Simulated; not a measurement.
# ZnGa2Se4, r2SCANh: a self-consistent calculation at fixed positions

Program: an electronic-structure code (development build), plane waves with its own PAW datasets. The cell is a known structure type with other elements put in, then strained and with its atoms displaced. It was generated, and needn't be a real material.

## Input

Lengths are in Å, energies in eV and positions fractional. Keys for the starting density, mixing and convergence are left out.

```yaml
crystal:
  lattice:
    - [0.225104, 5.718809, -0.113006]
    - [5.609946, 0.225104, 0.071065]
    - [2.847145, 3.083874, -5.708793]
  atoms:
    - { symbol: Zn, position: [0.962217, 0.03482, 0.003838] }
    - { symbol: Ga, position: [0.761257, 0.23821, 0.488819] }
    - { symbol: Se, position: [0.422041, 0.418753, 0.6835] }
    - { symbol: Se, position: [0.590743, 0.13741, 0.275219] }
    - { symbol: Se, position: [0.87377, 0.931859, 0.693366] }
    - { symbol: Se, position: [0.148895, 0.630809, 0.248574] }
    - { symbol: Ga, position: [0.465384, 0.507164, 0.007669] }
kpoints:
  mp_grid: { grid: [2, 2, 2], shift: [0, 0, 0] }
magnetization:
  spin_polarized: false
scf:
  occupations: { method: fermi_dirac }
hamiltonian:
  pseudopotentials: { kind: paw }
  xc: r2scanh
basis:
  ecutwfc: 500
```

## Result

The hybrid ran on the mesh above. Its free energy and density were then corrected to a 4×4×3 mesh, by adding the change that an r2SCAN run showed between the two meshes.

- Free energy: -32818.8429 eV per cell, -4688.4061 eV per atom (its zero depends on the PAW datasets)
- Valence electrons: 102
- k-points at the start of the run: 8
- Spin: not polarised

Electrons near each atom are the smooth valence density's integral over a sphere (radii in Å: Zn 1.40, Ga 1.40, Se 1.40). The spheres may overlap, only waves up to 11 Å⁻¹ are summed, and the values aren't ionic charges.

| Atom | Electrons |
|---|---|
| Zn 1 | 10.99 |
| Ga 2 | 12.67 |
| Se 3 | 15.09 |
| Se 4 | 15.15 |
| Se 5 | 15.32 |
| Se 6 | 15.19 |
| Ga 7 | 12.09 |

Long-wave Fourier components of the smooth valence density, as its integral over the cell times exp(-iG·r), in electrons:

| h k l | d, Å | Re | Im |
|---|---|---|---|
| 0 0 1 | 5.683 | -2.32 | -3.43 |
| 1 0 1 | 5.182 | -4.48 | -11.6 |
| 0 1 0 | 5.075 | -0.09 | -14.1 |
| 1 0 0 | 5.015 | -5.93 | 10.7 |
| 0 1 1 | 4.966 | -3.01 | 13.2 |
| 1 1 1 | 4.164 | 9.39 | -0.19 |
| 1 -1 0 | 3.843 | 7.83 | 10.3 |
| 1 1 2 | 3.374 | 31.1 | -43.6 |
| 1 1 0 | 3.344 | 38.7 | 45.6 |
| 1 -1 1 | 3.254 | 14.1 | 46.9 |
| 1 0 2 | 3.217 | 1.01 | 9.52 |
| 0 1 -1 | 3.178 | -2.13 | 8.36 |
| 1 -1 -1 | 3.117 | 24.1 | -37.6 |
| 0 1 2 | 3.098 | 2.49 | -6.79 |

This state isn't known to be the ground state.
